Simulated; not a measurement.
# HgSnCu2S4, a composed functional: a self-consistent calculation at fixed positions

Program: an electronic-structure code (development build), plane waves with its own PAW datasets. The cell matches entry 2312276 of the Crystallography Open Database, at 0.972 times its volume per atom.

## Input

Lengths are in Å, energies in eV and positions fractional. Keys for the starting density, mixing and convergence are left out.

```yaml
crystal:
  lattice:
    - [-2.7632726, 2.7632726, 5.37817492]
    - [2.7632726, -2.7632726, 5.37817492]
    - [2.7632726, 2.7632726, -5.37817492]
  atoms:
    - { symbol: Hg, position: [0.0, 0.0, 0.0] }
    - { symbol: Sn, position: [0.5, 0.5, 0.0] }
    - { symbol: Cu, position: [0.25, 0.75, 0.5] }
    - { symbol: Cu, position: [0.75, 0.25, 0.5] }
    - { symbol: S, position: [0.60342, 0.60342, 0.4804] }
    - { symbol: S, position: [0.39658, 0.87698, 0.0] }
    - { symbol: S, position: [0.12302, 0.12302, 0.5196] }
    - { symbol: S, position: [0.87698, 0.39658, 0.0] }
kpoints:
  mp_grid: { grid: [4, 4, 5], shift: [0.5, 0.5, 0.0] }
magnetization:
  spin_polarized: false
scf:
  occupations: { method: fermi_dirac, width: 0.037 }
  lower_state_search: "off"
hamiltonian:
  pseudopotentials: { kind: paw }
  xc:
    exchange: { pbe: { weight: 1.0, kappa: 1.221, mu: 0.2499 } }
    correlation: pbesol
basis:
  ecutwfc: 420
```

## Result

- Free energy: -36908.7162 eV per cell, -4613.5895 eV per atom (its zero depends on the PAW datasets)
- Energy extrapolated to zero smearing: -36908.7162 eV per cell
- Valence electrons: 96
- k-points at the start of the run: 26
- Spin: not polarised

Electrons near each atom are the smooth valence density's integral over a sphere (radii in Å: Hg 1.40, Sn 1.40, Cu 1.40, S 1.32). The spheres may overlap, only waves up to 11 Å⁻¹ are summed, and the values aren't ionic charges.

| Atom | Electrons |
|---|---|
| Hg 1 | 18.68 |
| Sn 2 | 12.46 |
| Cu 3 | 18.78 |
| Cu 4 | 18.78 |
| S 5 | 5.50 |
| S 6 | 5.50 |
| S 7 | 5.50 |
| S 8 | 5.50 |

Long-wave Fourier components of the smooth valence density, as its integral over the cell times exp(-iG·r), in electrons:

| h k l | d, Å | Re | Im |
|---|---|---|---|
| 1 1 -1 | 5.378 | -9.03 | 0.00 |
| 0 1 0 | 4.916 | 4.81 | 0.00 |
| 0 1 -1 | 4.916 | 4.81 | 0.00 |
| 1 0 0 | 4.916 | 4.81 | 0.00 |
| 1 0 -1 | 4.916 | 4.81 | 0.00 |
| 0 0 1 | 3.908 | -7.53 | 0.00 |
| 1 -1 0 | 3.908 | -7.53 | 0.00 |
| 0 2 -1 | 3.161 | 51.3 | 11.4 |
| 1 1 0 | 3.161 | 51.3 | -11.4 |
| 1 1 -2 | 3.161 | 51.3 | -11.4 |
| 2 0 -1 | 3.161 | 51.3 | 11.4 |
| 1 2 -2 | 3.008 | 5.02 | 0.00 |
| 1 2 -1 | 3.008 | 5.02 | 0.00 |
| 2 1 -2 | 3.008 | 5.02 | 0.00 |

This state isn't known to be the ground state.
